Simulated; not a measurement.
# Os8Zr4, r2SCAN: a self-consistent calculation at fixed positions

Program: an electronic-structure code (development build), plane waves with its own PAW datasets. The cell is disordered. It was generated, and needn't be a real material.

## Input

Lengths are in Å, energies in eV and positions fractional. Keys for the starting density, mixing and convergence are left out.

```yaml
crystal:
  lattice:
    - [6.039778, -0.841516, 0.287195]
    - [-0.208066, 5.639466, 0.925023]
    - [-0.690119, -1.095848, 5.973836]
  atoms:
    - { symbol: Os, position: [0.856105, 0.688828, 0.640069] }
    - { symbol: Os, position: [0.660564, 0.445007, 0.950116] }
    - { symbol: Os, position: [0.183283, 0.899959, 0.44251] }
    - { symbol: Os, position: [0.406815, 0.647912, 0.232573] }
    - { symbol: Os, position: [0.822103, 0.752154, 0.235798] }
    - { symbol: Os, position: [0.037618, 0.422967, 0.350653] }
    - { symbol: Zr, position: [0.581665, 0.969989, 0.908518] }
    - { symbol: Zr, position: [0.616116, 0.260036, 0.450174] }
    - { symbol: Zr, position: [0.358569, 0.565629, 0.660378] }
    - { symbol: Zr, position: [0.988651, 0.167305, 0.715383] }
    - { symbol: Os, position: [0.201349, 0.146649, 0.105878] }
    - { symbol: Os, position: [0.071061, 0.59262, 0.975597] }
kpoints:
  mp_grid: { grid: [3, 3, 3], shift: [0.0, 0.5, 0.5] }
magnetization:
  spin_polarized: false
scf:
  occupations: { method: fermi_dirac }
  lower_state_search: "off"
hamiltonian:
  pseudopotentials: { kind: paw }
  xc: r2scan
basis:
  ecutwfc: 500
```

## Result

- Free energy: -107954.5250 eV per cell, -8996.2104 eV per atom (its zero depends on the PAW datasets)
- Energy extrapolated to zero smearing: -107954.3344 eV per cell
- Valence electrons: 176
- k-points at the start of the run: 14
- Spin: not polarised

Electrons near each atom are the smooth valence density's integral over a sphere (radii in Å: Os 1.40, Zr 1.40). The spheres may overlap, only waves up to 11 Å⁻¹ are summed, and the values aren't ionic charges.

| Atom | Electrons |
|---|---|
| Os 1 | 15.26 |
| Os 2 | 15.16 |
| Os 3 | 15.27 |
| Os 4 | 15.22 |
| Os 5 | 15.32 |
| Os 6 | 15.39 |
| Zr 7 | 10.15 |
| Zr 8 | 10.07 |
| Zr 9 | 10.49 |
| Zr 10 | 10.40 |
| Os 11 | 14.85 |
| Os 12 | 15.33 |

Long-wave Fourier components of the smooth valence density, as its integral over the cell times exp(-iG·r), in electrons:

| h k l | d, Å | Re | Im |
|---|---|---|---|
| 0 0 1 | 6.106 | 2.01 | -14.6 |
| 1 0 0 | 6.016 | 19.0 | -3.20 |
| 0 1 0 | 5.640 | -25.1 | 18.3 |
| 1 -1 0 | 4.502 | 2.41 | -10.6 |
| 1 0 -1 | 4.383 | 5.82 | 4.80 |
| 1 0 1 | 4.194 | -22.7 | 1.55 |
| 0 1 -1 | 4.188 | -11.1 | -5.58 |
| 0 1 1 | 4.099 | 0.83 | -3.06 |
| 1 1 0 | 3.812 | -5.52 | -5.64 |
| 1 -1 -1 | 3.651 | 1.84 | 5.14 |
| 1 -1 1 | 3.597 | 2.07 | -0.83 |
| 1 1 -1 | 3.297 | -5.59 | -8.32 |
| 1 1 1 | 3.174 | -17.3 | 3.33 |
| 0 0 2 | 3.053 | 2.13 | 2.43 |

This state isn't known to be the ground state.
